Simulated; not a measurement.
# Ag4S6Ge2, a composed functional: a self-consistent calculation at fixed positions

Program: an electronic-structure code (development build), plane waves with its own PAW datasets. The cell is a slab in vacuum. It was generated, and needn't be a real material.

## Input

Lengths are in Å, energies in eV and positions fractional. Keys for the starting density, mixing and convergence are left out.

```yaml
crystal:
  lattice:
    - [7.006731, 0.0, 0.0]
    - [-0.170827, 6.490978, 0.0]
    - [0.0, 0.0, 21.69092039]
  atoms:
    - { symbol: Ag, position: [0.705018, 0.047156, 0.58978648] }
    - { symbol: Ag, position: [0.096817, 0.534146, 0.59218344] }
    - { symbol: Ag, position: [0.248266, 0.034377, 0.50789183] }
    - { symbol: Ag, position: [0.050649, 0.50815, 0.39186903] }
    - { symbol: S, position: [0.755173, 0.697268, 0.39711809] }
    - { symbol: S, position: [0.578639, 0.181229, 0.49599116] }
    - { symbol: S, position: [0.734596, 0.617969, 0.57788335] }
    - { symbol: S, position: [0.10967, 0.106071, 0.60813097] }
    - { symbol: S, position: [0.28999, 0.6005, 0.49606723] }
    - { symbol: S, position: [0.022899, 0.093179, 0.40256132] }
    - { symbol: Ge, position: [0.706236, 0.049902, 0.41940678] }
    - { symbol: Ge, position: [0.608145, 0.553567, 0.47801587] }
kpoints:
  mp_grid: { grid: [3, 3, 1], shift: [0.5, 0.5, 0.0] }
magnetization:
  spin_polarized: false
scf:
  occupations: { method: cold, width: 0.0233 }
  lower_state_search: "off"
hamiltonian:
  pseudopotentials: { kind: paw }
  xc: { exchange: r2scan, correlation: pbesol }
efield:
  axis: 3
  dipole_correction: true
  amplitude: -0.043
basis:
  ecutwfc: 500
```

## Result

- Free energy: -44514.9111 eV per cell, -3709.5759 eV per atom (its zero depends on the PAW datasets)
- Energy extrapolated to zero smearing: -44514.9111 eV per cell
- Valence electrons: 140
- k-points at the start of the run: 5
- Spin: not polarised

Electrons near each atom are the smooth valence density's integral over a sphere (radii in Å: Ag 1.40, S 1.32, Ge 1.40). The spheres may overlap, only waves up to 11 Å⁻¹ are summed, and the values aren't ionic charges.

| Atom | Electrons |
|---|---|
| Ag 1 | 17.86 |
| Ag 2 | 17.86 |
| Ag 3 | 17.97 |
| Ag 4 | 17.90 |
| S 5 | 5.40 |
| S 6 | 5.59 |
| S 7 | 5.20 |
| S 8 | 5.12 |
| S 9 | 5.29 |
| S 10 | 5.24 |
| Ge 11 | 13.14 |
| Ge 12 | 12.99 |

Long-wave Fourier components of the smooth valence density, as the integral over the cell of the density times exp(-iG·r), in electrons:

| h k l | d, Å | Re | Im |
|---|---|---|---|
| 0 0 1 | 21.691 | -122 | 0.16 |
| 0 0 2 | 10.845 | 76.4 | -1.20 |
| 0 0 3 | 7.230 | -22.1 | 2.99 |
| 1 0 0 | 7.004 | 16.0 | 7.71 |
| 1 0 1 | 6.665 | -6.11 | -8.18 |
| 1 0 -1 | 6.665 | -12.7 | -2.85 |
| 0 1 0 | 6.491 | 0.34 | -3.28 |
| 0 1 1 | 6.218 | -0.28 | 9.21 |
| 0 1 -1 | 6.218 | -3.64 | -3.35 |
| 1 0 2 | 5.884 | -12.8 | 2.38 |
| 1 0 -2 | 5.884 | -1.20 | -3.32 |
| 0 1 2 | 5.570 | 3.64 | -11.2 |
| 0 1 -2 | 5.570 | 8.07 | 7.10 |
| 0 0 4 | 5.423 | -19.9 | -4.26 |

This state isn't known to be the ground state.
